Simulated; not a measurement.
# Cu2ZnSnS4, r2SCAN +U: a self-consistent calculation at fixed positions

Program: an electronic-structure code (development build), plane waves with its own PAW datasets. The cell is a slab in vacuum. It was generated, and needn't be a real material.

## Input

Lengths are in Å, energies in eV and positions fractional. Keys for the starting density, mixing and convergence are left out.

```yaml
crystal:
  lattice:
    - [7.679608, 0.0, 0.0]
    - [-0.006041, 6.509886, 0.0]
    - [0.0, 0.0, 17.80220894]
  atoms:
    - { symbol: Cu, position: [0.805677, 0.126883, 0.47746884], spin: 1.0 }
    - { symbol: Cu, position: [0.065505, 0.62312, 0.47809821], spin: 1.0 }
    - { symbol: Zn, position: [0.556975, 0.625537, 0.47828087], spin: 0.0 }
    - { symbol: Sn, position: [0.315159, 0.126744, 0.47775337], spin: 0.0 }
    - { symbol: S, position: [0.571624, 0.949854, 0.5213175], spin: 0.0 }
    - { symbol: S, position: [0.816444, 0.460271, 0.51470063], spin: 0.0 }
    - { symbol: S, position: [0.054567, 0.954584, 0.52253116], spin: 0.0 }
    - { symbol: S, position: [0.310184, 0.470807, 0.5215833], spin: 0.0 }
kpoints:
  mp_grid: { grid: [3, 3, 1], shift: [0.0, 0.0, 0.0] }
magnetization:
  spin_polarized: true
scf:
  occupations: { method: fermi_dirac }
hamiltonian:
  pseudopotentials: { kind: paw }
  xc: r2scan
  hubbard:
    projectors: all-electron-ortho-atomic
    sites: [{ species: Cu, l: d, u_eff: 1.25 }]
efield:
  axis: 3
  dipole_correction: true
basis:
  ecutwfc: 500
```

## Result

- Free energy: -26250.3210 eV per cell, -3281.2901 eV per atom (its zero depends on the PAW datasets)
- Energy extrapolated to zero smearing: -26250.2461 eV per cell
- Valence electrons: 88
- k-points at the start of the run: 5
- Spin: collinear
- Total spin moment of the cell: about 0.8 μB

Electrons near each atom are the smooth valence density's integral over a sphere (radii in Å: Cu 1.40, Zn 1.40, Sn 1.40, S 1.32). The spheres may overlap, only waves up to 11 Å⁻¹ are summed, and the values aren't ionic charges. The spin moments are the program's own, from other spheres that don't overlap.

| Atom | Electrons | Spin moment, μB |
|---|---|---|
| Cu 1 | 18.52 | 0.03 |
| Cu 2 | 18.56 | 0.03 |
| Zn 3 | 11.35 | 0.00 |
| Sn 4 | 12.30 | 0.09 |
| S 5 | 5.39 | 0.08 |
| S 6 | 5.30 | 0.01 |
| S 7 | 5.30 | 0.10 |
| S 8 | 5.40 | 0.07 |

Long-wave Fourier components of the smooth valence density, as its integral over the cell times exp(-iG·r), in electrons:

| h k l | d, Å | Re | Im |
|---|---|---|---|
| 0 0 1 | 17.802 | -85.8 | -5.68 |
| 0 0 2 | 8.901 | 79.8 | 11.1 |
| 1 0 0 | 7.680 | 7.90 | 2.72 |
| 1 0 1 | 7.051 | -7.33 | -3.83 |
| 1 0 -1 | 7.051 | -8.30 | -1.72 |
| 0 1 0 | 6.510 | 0.20 | -0.43 |
| 0 1 1 | 6.114 | -0.54 | 0.40 |
| 0 1 -1 | 6.114 | 0.33 | 0.34 |
| 0 0 3 | 5.934 | -70.8 | -16.1 |
| 1 0 2 | 5.815 | 6.56 | 5.00 |
| 1 0 -2 | 5.815 | 8.56 | 0.81 |
| 0 1 2 | 5.255 | 0.62 | -0.29 |
| 0 1 -2 | 5.255 | -0.89 | -0.11 |
| 1 -1 0 | 4.968 | -9.92 | 4.01 |

This state isn't known to be the ground state.
